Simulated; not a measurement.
# YB2, LDA: a self-consistent calculation at fixed positions

Program: an electronic-structure code (development build), plane waves with its own PAW datasets. The cell is strained, with displaced atoms. It was generated, and needn't be a real material.

## Input

Lengths are in Å, energies in eV and positions fractional. Keys for the starting density, mixing and convergence are left out.

```yaml
crystal:
  lattice:
    - [1.609556, 2.779587, -0.022735]
    - [-1.580655, 2.762901, 0.004329]
    - [-0.031547, -0.012388, 3.740152]
  atoms:
    - { symbol: "Y", position: [0.968923, 0.032275, 0.99906] }
    - { symbol: B, position: [0.346193, 0.271462, 0.462942] }
    - { symbol: B, position: [0.674355, 0.709032, 0.51205] }
kpoints:
  mp_grid: { grid: [6, 6, 5], shift: [0.5, 0.5, 0.0] }
magnetization:
  spin_polarized: false
scf:
  occupations: { method: gaussian, width: 0.0688 }
  lower_state_search: "off"
hamiltonian:
  pseudopotentials: { kind: paw }
  xc: lda
basis:
  ecutwfc: 420
```

## Result

- Free energy: -4046.1982 eV per cell, -1348.7327 eV per atom (its zero depends on the PAW datasets)
- Energy extrapolated to zero smearing: -4046.1965 eV per cell
- Valence electrons: 17
- k-points at the start of the run: 90
- Spin: not polarised

Electrons near each atom are the smooth valence density's integral over a sphere (radii in Å: Y 1.40, B 1.15). The spheres may overlap, only waves up to 11 Å⁻¹ are summed, and the values aren't ionic charges.

| Atom | Electrons |
|---|---|
| Y 1 | 9.37 |
| B 2 | 3.23 |
| B 3 | 3.22 |

Long-wave Fourier components of the smooth valence density, as its integral over the cell times exp(-iG·r), in electrons:

| h k l | d, Å | Re | Im |
|---|---|---|---|
| 0 0 1 | 3.740 | 2.99 | -0.26 |
| 1 0 0 | 2.777 | 3.41 | 1.03 |
| 1 1 0 | 2.771 | 2.91 | -0.03 |
| 0 1 0 | 2.752 | 4.27 | -1.00 |
| 1 0 -1 | 2.249 | 4.52 | 0.50 |
| 1 1 -1 | 2.233 | 4.48 | -0.14 |
| 0 1 1 | 2.229 | 3.38 | -0.67 |
| 1 1 1 | 2.220 | 4.77 | 0.10 |
| 1 0 1 | 2.211 | 3.92 | 0.69 |
| 0 1 -1 | 2.205 | 3.79 | -0.71 |
| 0 0 2 | 1.870 | 3.07 | 0.14 |
| 2 1 0 | 1.606 | 1.84 | 0.27 |
| 1 -1 0 | 1.595 | 1.48 | 0.59 |
| 1 2 0 | 1.591 | 1.59 | -0.31 |

This state isn't known to be the ground state.
